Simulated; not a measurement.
# EuIrSn4Si2, r2SCAN: a self-consistent calculation at fixed positions

Program: an electronic-structure code (development build), plane waves with its own PAW datasets. The cell is a known structure type with other elements put in, then strained and with its atoms displaced. It was generated, and needn't be a real material.

## Input

Lengths are in Å, energies in eV and positions fractional. Keys for the starting density, mixing and convergence are left out.

```yaml
crystal:
  lattice:
    - [4.686028, -0.008422, -0.048334]
    - [-0.008422, 4.679622, 0.009224]
    - [-0.095296, 0.018186, 9.204385]
  atoms:
    - { symbol: Eu, position: [0.009198, 0.99844, 0.498477] }
    - { symbol: Ir, position: [0.980489, 0.979453, 0.996307] }
    - { symbol: Sn, position: [0.995743, 0.518629, 0.167555] }
    - { symbol: Sn, position: [0.492659, 0.994684, 0.168737] }
    - { symbol: Sn, position: [0.987437, 0.518224, 0.837222] }
    - { symbol: Sn, position: [0.508899, 0.004935, 0.836319] }
    - { symbol: Si, position: [0.49831, 0.495642, 0.367633] }
    - { symbol: Si, position: [0.509269, 0.509326, 0.641668] }
kpoints:
  mp_grid: { grid: [4, 4, 2], shift: [0.5, 0.0, 0.5] }
magnetization:
  spin_polarized: false
scf:
  occupations: { method: fermi_dirac }
  lower_state_search: standard
hamiltonian:
  pseudopotentials: { kind: paw }
  xc: r2scan
basis:
  ecutwfc: 500
```

## Result

- Free energy: -46154.3413 eV per cell, -5769.2927 eV per atom (its zero depends on the PAW datasets)
- Energy extrapolated to zero smearing: -46154.2058 eV per cell
- Valence electrons: 98
- k-points at the start of the run: 16
- Spin: not polarised

Electrons near each atom are the smooth valence density's integral over a sphere (radii in Å: Eu 1.40, Ir 1.40, Sn 1.40, Si 1.40). The spheres may overlap, only waves up to 11 Å⁻¹ are summed, and the values aren't ionic charges.

| Atom | Electrons |
|---|---|
| Eu 1 | 14.63 |
| Ir 2 | 16.09 |
| Sn 3 | 12.24 |
| Sn 4 | 12.22 |
| Sn 5 | 12.28 |
| Sn 6 | 12.26 |
| Si 7 | 3.09 |
| Si 8 | 3.11 |

Long-wave Fourier components of the smooth valence density, as its integral over the cell times exp(-iG·r), in electrons:

| h k l | d, Å | Re | Im |
|---|---|---|---|
| 0 0 1 | 9.203 | 22.1 | -0.05 |
| 1 0 0 | 4.685 | 21.5 | 2.27 |
| 0 1 0 | 4.680 | 21.6 | 4.48 |
| 0 0 2 | 4.601 | 4.43 | 1.58 |
| 1 0 -1 | 4.211 | 5.08 | 2.76 |
| 0 1 1 | 4.178 | 3.80 | 2.80 |
| 0 1 -1 | 4.165 | 2.94 | 2.60 |
| 1 0 1 | 4.141 | 2.04 | 2.92 |
| 1 0 -2 | 3.317 | 23.1 | -0.36 |
| 1 -1 0 | 3.317 | -11.1 | -3.67 |
| 1 1 0 | 3.305 | -11.6 | 3.31 |
| 0 1 2 | 3.287 | 21.9 | 1.25 |
| 0 1 -2 | 3.275 | 20.7 | -0.17 |
| 1 0 2 | 3.250 | 20.4 | 0.94 |

This state isn't known to be the ground state.
